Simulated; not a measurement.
# NaO2Cu, B3LYP: a self-consistent calculation at fixed positions

Program: an electronic-structure code (development build), plane waves with its own PAW datasets. The cell matches entry 1529687 of the Crystallography Open Database, at 1.050 times its volume per atom.

## Input

Lengths are in Å, energies in eV and positions fractional. Keys for the starting density, mixing and convergence are left out.

```yaml
crystal:
  lattice:
    - [3.22745539, 1.39613159, 0.0]
    - [3.22745539, -1.39613159, 0.0]
    - [3.1727972, 0.0, -5.32939721]
  atoms:
    - { symbol: Na, position: [0.5, 0.5, 0.5], spin: 0.0 }
    - { symbol: O, position: [0.3334, 0.3334, 0.2227], spin: 0.0 }
    - { symbol: O, position: [0.6666, 0.6666, 0.7773], spin: 0.0 }
    - { symbol: Cu, position: [0.0, 0.0, 0.0], spin: 1.0 }
kpoints:
  mp_grid: { grid: [4, 4, 2], shift: [0, 0, 0] }
magnetization:
  spin_polarized: true
scf:
  occupations: { method: methfessel_paxton, width: 0.2414 }
hamiltonian:
  pseudopotentials: { kind: paw }
  xc: b3lyp
basis:
  ecutwfc: 420
```

## Result

The hybrid ran on the mesh above. Its free energy and density were then corrected to a 7×7×4 mesh, by adding the change that a BLYP run showed between the two meshes.

- Free energy: -9259.9102 eV per cell, -2314.9775 eV per atom (its zero depends on the PAW datasets)
- Valence electrons: 40
- k-points at the start of the run: 14
- Spin: collinear, with every site's spin moment under 0.01 μB

Electrons near each atom are the smooth valence density's integral over a sphere (radii in Å: Na 1.40, O 0.95, Cu 1.40). The spheres may overlap, only waves up to 11 Å⁻¹ are summed, and the values aren't ionic charges.

| Atom | Electrons |
|---|---|
| Na 1 | 8.39 |
| O 2 | 5.65 |
| O 3 | 5.65 |
| Cu 4 | 19.50 |

Long-wave Fourier components of the smooth valence density, as its integral over the cell times exp(-iG·r), in electrons:

| h k l | d, Å | Re | Im |
|---|---|---|---|
| 0 0 1 | 5.329 | 11.0 | 0.00 |
| 1 1 1 | 3.227 | 15.1 | 0.00 |
| 1 1 0 | 2.773 | 16.0 | 0.00 |
| 1 1 2 | 2.748 | 26.6 | 0.00 |
| 0 0 2 | 2.665 | 12.1 | 0.00 |
| 0 1 0 | 2.494 | 3.09 | 0.00 |
| 1 0 0 | 2.494 | 3.09 | 0.00 |
| 0 1 1 | 2.489 | 11.9 | 0.00 |
| 1 0 1 | 2.489 | 11.9 | 0.00 |
| 0 1 -1 | 2.083 | 22.2 | 0.00 |
| 1 0 -1 | 2.083 | 22.2 | 0.00 |
| 0 1 2 | 2.075 | 7.37 | 0.00 |
| 1 0 2 | 2.075 | 7.37 | 0.00 |
| 1 1 -1 | 2.065 | 0.31 | 0.00 |

This state isn't known to be the ground state.
